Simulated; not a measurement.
# MoKRb2F6, PBE +U: a self-consistent calculation at fixed positions

Program: an electronic-structure code (development build), plane waves with its own PAW datasets. The cell matches entry 1527539 of the Crystallography Open Database, at 1.042 times its volume per atom.

## Input

Lengths are in Å, energies in eV and positions fractional. Keys for the starting density, mixing and convergence are left out.

```yaml
crystal:
  lattice:
    - [0.0, 4.517229, 4.517229]
    - [4.517229, 0.0, 4.517229]
    - [4.517229, 4.517229, 0.0]
  atoms:
    - { symbol: Mo, position: [0.0, 0.0, 0.0], spin: 2.0 }
    - { symbol: K, position: [0.5, 0.5, 0.5] }
    - { symbol: Rb, position: [0.25, 0.25, 0.25] }
    - { symbol: Rb, position: [0.75, 0.75, 0.75] }
    - { symbol: F, position: [0.773, 0.227, 0.227] }
    - { symbol: F, position: [0.227, 0.773, 0.227] }
    - { symbol: F, position: [0.227, 0.773, 0.773] }
    - { symbol: F, position: [0.773, 0.227, 0.773] }
    - { symbol: F, position: [0.227, 0.227, 0.773] }
    - { symbol: F, position: [0.773, 0.773, 0.227] }
kpoints:
  mp_grid: { grid: [4, 4, 4], shift: [0.0, 0.0, 0.0] }
magnetization:
  spin_polarized: true
scf:
  occupations: { method: fermi_dirac }
hamiltonian:
  pseudopotentials: { kind: paw }
  xc: pbe
  hubbard:
    projectors: all-electron-ortho-atomic
    sites: [{ species: Mo, l: d, u_eff: 3.86 }]
    double_counting: amf
total_charge: 1
basis:
  ecutwfc: 420
```

## Result

- Free energy: -17895.3377 eV per cell, -1789.5338 eV per atom (its zero depends on the PAW datasets)
- Energy extrapolated to zero smearing: -17895.3377 eV per cell
- Valence electrons: 82
- k-points at the start of the run: 36 (the crystal's symmetry wasn't imposed)
- Spin: collinear
- Total spin moment of the cell: about 0.0 μB

Electrons near each atom are the smooth valence density's integral over a sphere (radii in Å: Mo 1.40, K 1.40, Rb 1.40, F 0.96). The spheres may overlap, only waves up to 11 Å⁻¹ are summed, and the values aren't ionic charges. The spin moments are the program's own, from other spheres that don't overlap.

| Atom | Electrons | Spin moment, μB |
|---|---|---|
| Mo 1 | 12.48 | 0.00 |
| K 2 | 7.92 | 0.00 |
| Rb 3 | 7.42 | 0.00 |
| Rb 4 | 7.42 | 0.00 |
| F 5 | 6.68 | -0.01 |
| F 6 | 6.68 | -0.01 |
| F 7 | 6.68 | -0.01 |
| F 8 | 6.68 | -0.01 |
| F 9 | 6.68 | 0.02 |
| F 10 | 6.68 | 0.02 |

Eigenvalues of the Hubbard occupation matrices (spin up; spin down):

- Mo 1 4d: 0.16 0.20 0.29 0.29 0.98; 0.16 0.20 0.29 0.29 0.98

Long-wave Fourier components of the smooth valence density, as its integral over the cell times exp(-iG·r), in electrons:

| h k l | d, Å | Re | Im |
|---|---|---|---|
| 0 0 1 | 5.216 | 9.31 | 0.00 |
| 0 1 0 | 5.216 | 9.31 | 0.00 |
| 1 0 0 | 5.216 | 9.31 | 0.00 |
| 1 1 1 | 5.216 | 9.35 | 0.00 |
| 0 1 1 | 4.517 | 17.8 | 0.00 |
| 1 0 1 | 4.517 | 17.8 | 0.00 |
| 1 1 0 | 4.517 | 17.8 | 0.00 |
| 0 1 -1 | 3.194 | 11.8 | 0.00 |
| 1 0 -1 | 3.194 | 11.8 | 0.00 |
| 1 1 2 | 3.194 | 11.9 | 0.00 |
| 1 -1 0 | 3.194 | 11.8 | 0.00 |
| 1 2 1 | 3.194 | 12.0 | 0.00 |
| 2 1 1 | 3.194 | 12.0 | 0.00 |
| 0 1 2 | 2.724 | 0.76 | 0.00 |

This state isn't known to be the ground state.
